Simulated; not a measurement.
# Gd2Mn2C3, r2SCAN: a self-consistent calculation at fixed positions

Program: an electronic-structure code (development build), plane waves with its own PAW datasets. The cell is a known structure type with other elements put in, at an estimated volume. It was generated, and needn't be a real material.

## Input

Lengths are in Å, energies in eV and positions fractional. Keys for the starting density, mixing and convergence are left out.

```yaml
crystal:
  lattice:
    - [0.0, 3.30786456, 0.0]
    - [5.84726085, -1.65393228, 0.0]
    - [2.22566375, 0.0, -5.21547129]
  atoms:
    - { symbol: Gd, position: [0.39147, 0.78294, 0.81937] }
    - { symbol: Gd, position: [0.60853, 0.21706, 0.18063] }
    - { symbol: Mn, position: [0.15766, 0.31532, 0.6741] }
    - { symbol: Mn, position: [0.84234, 0.68468, 0.3259] }
    - { symbol: C, position: [0.2512, 0.5024, 0.268] }
    - { symbol: C, position: [0.7488, 0.4976, 0.732] }
    - { symbol: C, position: [0.0, 0.0, 0.0] }
kpoints:
  mp_grid: { grid: [6, 4, 4], shift: [0.5, 0.5, 0.0] }
magnetization:
  spin_polarized: true
scf:
  occupations: { method: fermi_dirac }
hamiltonian:
  pseudopotentials: { kind: paw }
  xc: r2scan
basis:
  ecutwfc: 500
```

## Result

- Free energy: -27256.8752 eV per cell, -3893.8393 eV per atom (its zero depends on the PAW datasets)
- Energy extrapolated to zero smearing: -27256.8261 eV per cell
- Valence electrons: 78
- k-points at the start of the run: 48 (the crystal's symmetry wasn't imposed)
- Spin: collinear
- Total spin moment of the cell: about 14.4 μB

Electrons near each atom are the smooth valence density's integral over a sphere (radii in Å: Gd 1.40, Mn 1.40, C 1.06). The spheres may overlap, only waves up to 11 Å⁻¹ are summed, and the values aren't ionic charges. The spin moments are the program's own, from other spheres that don't overlap.

| Atom | Electrons | Spin moment, μB |
|---|---|---|
| Gd 1 | 15.86 | 6.93 |
| Gd 2 | 15.87 | 6.92 |
| Mn 3 | 14.85 | -2.48 |
| Mn 4 | 14.84 | 2.52 |
| C 5 | 3.80 | -0.19 |
| C 6 | 3.80 | 0.09 |
| C 7 | 3.77 | -0.08 |

Long-wave Fourier components of the smooth valence density, as its integral over the cell times exp(-iG·r), in electrons:

| h k l | d, Å | Re | Im |
|---|---|---|---|
| 0 1 0 | 5.378 | -7.92 | -0.01 |
| 0 0 1 | 5.215 | 3.11 | 0.00 |
| 0 1 1 | 4.803 | 7.17 | 0.00 |
| 0 1 -1 | 3.173 | 10.9 | 0.00 |
| 1 0 0 | 3.162 | -2.58 | -0.01 |
| 1 -1 0 | 3.162 | -2.58 | 0.01 |
| 0 2 1 | 2.898 | -20.2 | 0.02 |
| 1 0 1 | 2.854 | 12.4 | 0.00 |
| 1 -1 -1 | 2.854 | 12.4 | 0.00 |
| 0 1 2 | 2.821 | -21.0 | -0.01 |
| 0 2 0 | 2.689 | -24.0 | -0.01 |
| 0 0 2 | 2.608 | -24.6 | -0.01 |
| 1 0 -1 | 2.575 | -28.9 | 0.00 |
| 1 -1 1 | 2.575 | -28.9 | 0.00 |

This state isn't known to be the ground state.
